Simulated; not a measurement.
# Ag2Ga2S4, PBE: a self-consistent calculation at fixed positions

Program: an electronic-structure code (development build), plane waves with its own PAW datasets. The cell is strained, with displaced atoms. It was generated, and needn't be a real material.

## Input

Lengths are in Å, energies in eV and positions fractional. Keys for the starting density, mixing and convergence are left out.

```yaml
crystal:
  lattice:
    - [-0.020308, 5.883755, 0.066108]
    - [5.831229, -0.020308, -0.009457]
    - [2.913908, 2.872672, -5.154979]
  atoms:
    - { symbol: Ag, position: [0.011014, 0.003682, 0.991176] }
    - { symbol: Ag, position: [0.753141, 0.264867, 0.504646] }
    - { symbol: Ga, position: [0.496849, 0.499893, 0.999658] }
    - { symbol: Ga, position: [0.243708, 0.727314, 0.528665] }
    - { symbol: S, position: [0.374072, 0.408859, 0.755741] }
    - { symbol: S, position: [0.598312, 0.118077, 0.246718] }
    - { symbol: S, position: [0.867648, 0.832343, 0.757674] }
    - { symbol: S, position: [0.150067, 0.622494, 0.24885] }
kpoints:
  mp_grid: { grid: [4, 4, 4], shift: [0.0, 0.0, 0.5] }
magnetization:
  spin_polarized: false
scf:
  occupations: { method: fermi_dirac }
  lower_state_search: "off"
hamiltonian:
  pseudopotentials: { kind: paw }
  xc: pbe
basis:
  ecutwfc: 420
```

## Result

- Free energy: -26359.2794 eV per cell, -3294.9099 eV per atom (its zero depends on the PAW datasets)
- Energy extrapolated to zero smearing: -26359.2793 eV per cell
- Valence electrons: 88
- k-points at the start of the run: 32
- Spin: not polarised

Electrons near each atom are the smooth valence density's integral over a sphere (radii in Å: Ag 1.40, Ga 1.40, S 1.32). The spheres may overlap, only waves up to 11 Å⁻¹ are summed, and the values aren't ionic charges.

| Atom | Electrons |
|---|---|
| Ag 1 | 18.05 |
| Ag 2 | 18.03 |
| Ga 3 | 12.21 |
| Ga 4 | 12.16 |
| S 5 | 5.49 |
| S 6 | 5.32 |
| S 7 | 5.38 |
| S 8 | 5.38 |

Long-wave Fourier components of the smooth valence density, as the integral over the cell of the density times exp(-iG·r), in electrons:

| h k l | d, Å | Re | Im |
|---|---|---|---|
| 0 0 1 | 5.182 | 0.68 | 3.33 |
| 1 0 0 | 5.166 | 4.78 | 2.98 |
| 0 1 1 | 5.089 | 5.37 | 3.99 |
| 0 1 0 | 5.075 | 0.64 | -4.05 |
| 1 0 1 | 5.067 | 4.74 | -4.76 |
| 1 -1 0 | 4.156 | -0.03 | -0.37 |
| 1 1 1 | 4.127 | 0.25 | 2.08 |
| 1 -1 -1 | 3.271 | 45.4 | -11.0 |
| 1 1 0 | 3.250 | 44.6 | 10.8 |
| 1 -1 1 | 3.214 | 45.0 | 9.83 |
| 1 1 2 | 3.207 | 44.9 | -14.8 |
| 1 0 -1 | 3.009 | 2.44 | -6.16 |
| 0 1 2 | 2.976 | 4.36 | -3.64 |
| 0 1 -1 | 2.968 | 8.07 | 4.12 |

This state isn't known to be the ground state.
